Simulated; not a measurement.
# Yb4Cd4Au4, PBE: a self-consistent calculation at fixed positions

Program: an electronic-structure code (development build), plane waves with its own PAW datasets. The cell is strained, with displaced atoms. It was generated, and needn't be a real material.

## Input

Lengths are in Å, energies in eV and positions fractional. Keys for the starting density, mixing and convergence are left out.

```yaml
crystal:
  lattice:
    - [7.267193, 0.034717, 0.181029]
    - [0.020544, 4.348305, 0.010584]
    - [0.216699, 0.02141, 8.77549]
  atoms:
    - { symbol: Yb, position: [0.036716, 0.29846, 0.679322] }
    - { symbol: Yb, position: [0.450365, 0.771115, 0.168451] }
    - { symbol: Yb, position: [0.543623, 0.241041, 0.80855] }
    - { symbol: Yb, position: [0.955372, 0.765345, 0.311167] }
    - { symbol: Cd, position: [0.132267, 0.255217, 0.047172] }
    - { symbol: Cd, position: [0.364204, 0.762794, 0.554069] }
    - { symbol: Cd, position: [0.629542, 0.26069, 0.454461] }
    - { symbol: Cd, position: [0.872964, 0.727855, 0.917597] }
    - { symbol: Au, position: [0.266241, 0.255449, 0.352367] }
    - { symbol: Au, position: [0.225469, 0.738399, 0.868383] }
    - { symbol: Au, position: [0.743258, 0.231043, 0.141403] }
    - { symbol: Au, position: [0.736936, 0.768691, 0.638905] }
kpoints:
  mp_grid: { grid: [3, 4, 2], shift: [0.0, 0.0, 0.5] }
magnetization:
  spin_polarized: false
scf:
  occupations: { method: fermi_dirac }
  lower_state_search: "off"
hamiltonian:
  pseudopotentials: { kind: paw }
  xc: pbe
basis:
  ecutwfc: 420
```

## Result

- Free energy: -140802.1918 eV per cell, -11733.5160 eV per atom (its zero depends on the PAW datasets)
- Energy extrapolated to zero smearing: -140801.9556 eV per cell
- Valence electrons: 252
- k-points at the start of the run: 12
- Spin: not polarised

Electrons near each atom are the smooth valence density's integral over a sphere (radii in Å: Yb 1.40, Cd 1.40, Au 1.40). The spheres may overlap, only waves up to 11 Å⁻¹ are summed, and the values aren't ionic charges.

| Atom | Electrons |
|---|---|
| Yb 1 | 22.03 |
| Yb 2 | 22.02 |
| Yb 3 | 22.02 |
| Yb 4 | 21.98 |
| Cd 5 | 18.86 |
| Cd 6 | 18.82 |
| Cd 7 | 18.85 |
| Cd 8 | 18.92 |
| Au 9 | 17.90 |
| Au 10 | 17.99 |
| Au 11 | 17.88 |
| Au 12 | 17.98 |

Long-wave Fourier components of the smooth valence density, as its integral over the cell times exp(-iG·r), in electrons:

| h k l | d, Å | Re | Im |
|---|---|---|---|
| 0 0 1 | 8.767 | 0.74 | 4.33 |
| 1 0 0 | 7.260 | -0.31 | -0.42 |
| 1 0 1 | 5.733 | 10.1 | -0.66 |
| 1 0 -1 | 5.460 | 18.3 | -6.98 |
| 0 0 2 | 4.384 | -14.0 | -1.78 |
| 0 1 0 | 4.348 | -0.93 | 0.44 |
| 0 1 1 | 3.902 | 2.15 | -6.57 |
| 0 1 -1 | 3.888 | -1.44 | 10.5 |
| 1 0 2 | 3.838 | 6.30 | 2.63 |
| 1 1 0 | 3.746 | -7.36 | 7.73 |
| 1 -1 0 | 3.715 | -11.0 | -1.33 |
| 1 0 -2 | 3.673 | -13.6 | -13.3 |
| 2 0 0 | 3.630 | 3.98 | -2.09 |
| 1 1 1 | 3.482 | -2.35 | -7.99 |

This state isn't known to be the ground state.
